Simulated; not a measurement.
# Er8Pt4, a composed functional: a self-consistent calculation at fixed positions

Program: an electronic-structure code (development build), plane waves with its own PAW datasets. The cell is disordered. It was generated, and needn't be a real material.

## Input

Lengths are in Å, energies in eV and positions fractional. Keys for the starting density, mixing and convergence are left out.

```yaml
crystal:
  lattice:
    - [7.032775, -1.929519, -0.83667]
    - [-0.907251, 6.461022, -0.002421]
    - [-0.198328, 0.161272, 6.726054]
  atoms:
    - { symbol: Er, position: [0.957535, 0.47005, 0.025653] }
    - { symbol: Er, position: [0.549539, 0.477283, 0.425971] }
    - { symbol: Er, position: [0.217813, 0.829682, 0.331092] }
    - { symbol: Er, position: [0.784724, 0.813916, 0.140293] }
    - { symbol: Pt, position: [0.387834, 0.57831, 0.738223] }
    - { symbol: Pt, position: [0.796611, 0.320924, 0.649229] }
    - { symbol: Pt, position: [0.044879, 0.709616, 0.683361] }
    - { symbol: Pt, position: [0.890741, 0.210621, 0.351915] }
    - { symbol: Er, position: [0.427568, 0.93385, 0.95227] }
    - { symbol: Er, position: [0.191629, 0.155894, 0.618793] }
    - { symbol: Er, position: [0.249622, 0.243938, 0.072537] }
    - { symbol: Er, position: [0.759788, 0.895391, 0.690966] }
kpoints:
  mp_grid: { grid: [3, 3, 3], shift: [0.5, 0.0, 0.0] }
magnetization:
  spin_polarized: false
scf:
  occupations: { method: fermi_dirac }
  lower_state_search: "off"
hamiltonian:
  pseudopotentials: { kind: paw }
  xc: { exchange: { slater: 0.68, b88: 0.32 }, correlation: vwn5 }
basis:
  ecutwfc: 420
```

## Result

- Free energy: -145270.6672 eV per cell, -12105.8889 eV per atom (its zero depends on the PAW datasets)
- Energy extrapolated to zero smearing: -145268.6660 eV per cell
- Valence electrons: 248
- k-points at the start of the run: 14
- Spin: not polarised

Electrons near each atom are the smooth valence density's integral over a sphere (radii in Å: Er 1.40, Pt 1.40). The spheres may overlap, only waves up to 11 Å⁻¹ are summed, and the values aren't ionic charges.

| Atom | Electrons |
|---|---|
| Er 1 | 20.29 |
| Er 2 | 20.26 |
| Er 3 | 20.18 |
| Er 4 | 20.21 |
| Pt 5 | 17.11 |
| Pt 6 | 17.30 |
| Pt 7 | 17.20 |
| Pt 8 | 17.13 |
| Er 9 | 20.23 |
| Er 10 | 20.36 |
| Er 11 | 20.20 |
| Er 12 | 20.29 |

Long-wave Fourier components of the smooth valence density, as its integral over the cell times exp(-iG·r), in electrons:

| h k l | d, Å | Re | Im |
|---|---|---|---|
| 1 0 0 | 6.672 | 19.5 | -5.31 |
| 0 0 1 | 6.652 | -7.24 | 15.4 |
| 0 1 0 | 5.995 | 2.54 | 5.85 |
| 1 -1 0 | 5.717 | 9.46 | 2.77 |
| 1 0 -1 | 5.109 | -1.21 | -5.32 |
| 1 -1 -1 | 4.557 | -6.65 | 12.0 |
| 0 1 -1 | 4.531 | 12.1 | 10.8 |
| 1 0 1 | 4.394 | -1.63 | -14.0 |
| 0 1 1 | 4.380 | 0.84 | 7.99 |
| 1 -1 1 | 4.144 | -27.9 | 3.42 |
| 1 1 0 | 3.780 | -8.83 | -19.2 |
| 2 -1 0 | 3.574 | -52.7 | -8.87 |
| 1 1 -1 | 3.448 | -57.4 | 6.85 |
| 2 -1 -1 | 3.350 | -20.7 | -17.5 |

This state isn't known to be the ground state.
